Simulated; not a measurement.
# Pb2Cl2F2, r2SCAN: a self-consistent calculation at fixed positions

Program: an electronic-structure code (development build), plane waves with its own PAW datasets. The cell is strained, with displaced atoms. It was generated, and needn't be a real material.

## Input

Lengths are in Å, energies in eV and positions fractional. Keys for the starting density, mixing and convergence are left out.

```yaml
crystal:
  lattice:
    - [4.073536, 0.034326, 0.059589]
    - [0.034326, 3.983463, 0.013668]
    - [0.105045, 0.024094, 7.16679]
  atoms:
    - { symbol: Pb, position: [0.986471, 0.535818, 0.205883] }
    - { symbol: Pb, position: [0.486206, 0.001689, 0.773929] }
    - { symbol: Cl, position: [0.032354, 0.417861, 0.645929] }
    - { symbol: Cl, position: [0.475038, 0.081181, 0.386628] }
    - { symbol: F, position: [0.510414, 0.514851, 0.005153] }
    - { symbol: F, position: [0.012204, 0.976575, 0.988427] }
kpoints:
  mp_grid: { grid: [5, 5, 3], shift: [0.0, 0.5, 0.5] }
magnetization:
  spin_polarized: false
scf:
  occupations: { method: fermi_dirac, width: 0.1474 }
  lower_state_search: "off"
hamiltonian:
  pseudopotentials: { kind: paw }
  xc: r2scan
basis:
  ecutwfc: 500
```

## Result

- Free energy: -27633.8475 eV per cell, -4605.6413 eV per atom (its zero depends on the PAW datasets)
- Energy extrapolated to zero smearing: -27633.8475 eV per cell
- Valence electrons: 56
- k-points at the start of the run: 38
- Spin: not polarised

Electrons near each atom are the smooth valence density's integral over a sphere (radii in Å: Pb 1.40, Cl 1.28, F 0.96). The spheres may overlap, only waves up to 11 Å⁻¹ are summed, and the values aren't ionic charges.

| Atom | Electrons |
|---|---|
| Pb 1 | 11.74 |
| Pb 2 | 11.81 |
| Cl 3 | 6.29 |
| Cl 4 | 6.26 |
| F 5 | 6.71 |
| F 6 | 6.72 |

Long-wave Fourier components of the smooth valence density, as the integral over the cell of the density times exp(-iG·r), in electrons:

| h k l | d, Å | Re | Im |
|---|---|---|---|
| 0 0 1 | 7.164 | 10.1 | 1.49 |
| 1 0 0 | 4.072 | -0.08 | -1.80 |
| 0 1 0 | 3.983 | 0.23 | -1.23 |
| 1 0 1 | 3.585 | 3.41 | -8.94 |
| 0 0 2 | 3.582 | -4.37 | -1.35 |
| 1 0 -1 | 3.496 | -0.04 | 10.9 |
| 0 1 1 | 3.491 | 0.56 | 16.4 |
| 0 1 -1 | 3.472 | -3.72 | -6.85 |
| 1 1 0 | 2.872 | -9.77 | 0.10 |
| 1 -1 0 | 2.824 | -8.11 | -3.65 |
| 1 0 2 | 2.729 | -0.19 | -10.1 |
| 1 1 1 | 2.689 | 14.1 | -0.96 |
| 0 1 2 | 2.672 | 0.86 | 11.5 |
| 0 1 -2 | 2.655 | -0.54 | -11.0 |

This state isn't known to be the ground state.
